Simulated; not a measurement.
# Mg3PrLu2, PBE: a self-consistent calculation at fixed positions

Program: an electronic-structure code (development build), plane waves with its own PAW datasets. The cell is a stack of two films. It was generated, and needn't be a real material.

## Input

Lengths are in Å, energies in eV and positions fractional. Keys for the starting density, mixing and convergence are left out.

```yaml
crystal:
  lattice:
    - [3.798427, -0.102658, -0.042318]
    - [-0.102658, 3.911858, -0.14759]
    - [-0.127586, -0.444971, 11.034602]
  atoms:
    - { symbol: Mg, position: [0.367815, 0.31786, 0.255661] }
    - { symbol: Pr, position: [0.873469, 0.799005, 0.108037] }
    - { symbol: Lu, position: [0.273778, 0.263704, 0.626391] }
    - { symbol: Lu, position: [0.273939, 0.263408, 0.915302] }
    - { symbol: Mg, position: [0.814038, 0.789042, 0.451283] }
    - { symbol: Mg, position: [0.763806, 0.816641, 0.784884] }
kpoints:
  mp_grid: { grid: [5, 5, 2], shift: [0.0, 0.0, 0.0] }
magnetization:
  spin_polarized: false
scf:
  occupations: { method: fermi_dirac }
  lower_state_search: "off"
hamiltonian:
  pseudopotentials: { kind: paw }
  xc: pbe
basis:
  ecutwfc: 420
```

## Result

- Free energy: -42169.2445 eV per cell, -7028.2074 eV per atom (its zero depends on the PAW datasets)
- Energy extrapolated to zero smearing: -42168.9471 eV per cell
- Valence electrons: 93
- k-points at the start of the run: 26
- Spin: not polarised

Electrons near each atom are the smooth valence density's integral over a sphere (radii in Å: Mg 1.40, Pr 1.40, Lu 1.40). The spheres may overlap, only waves up to 11 Å⁻¹ are summed, and the values aren't ionic charges.

| Atom | Electrons |
|---|---|
| Mg 1 | 8.91 |
| Pr 2 | 10.49 |
| Lu 3 | 22.79 |
| Lu 4 | 22.92 |
| Mg 5 | 8.82 |
| Mg 6 | 9.07 |

Long-wave Fourier components of the smooth valence density, as its integral over the cell times exp(-iG·r), in electrons:

| h k l | d, Å | Re | Im |
|---|---|---|---|
| 0 0 1 | 11.007 | 5.88 | 18.7 |
| 0 0 2 | 5.504 | 2.77 | -2.93 |
| 0 1 0 | 3.898 | 0.91 | -24.0 |
| 1 0 0 | 3.793 | -2.11 | -23.6 |
| 0 1 -1 | 3.769 | -15.5 | -5.50 |
| 0 0 3 | 3.669 | 1.47 | 21.1 |
| 1 0 -1 | 3.615 | -14.1 | -2.41 |
| 0 1 1 | 3.587 | 15.9 | -0.81 |
| 1 0 1 | 3.558 | 15.5 | -5.57 |
| 0 1 -2 | 3.307 | 4.34 | -1.11 |
| 1 0 -2 | 3.162 | 10.8 | -0.75 |
| 1 0 2 | 3.086 | 1.65 | -5.05 |
| 0 1 2 | 3.069 | -1.68 | -0.09 |
| 1 -1 0 | 2.796 | 56.8 | -5.28 |

This state isn't known to be the ground state.
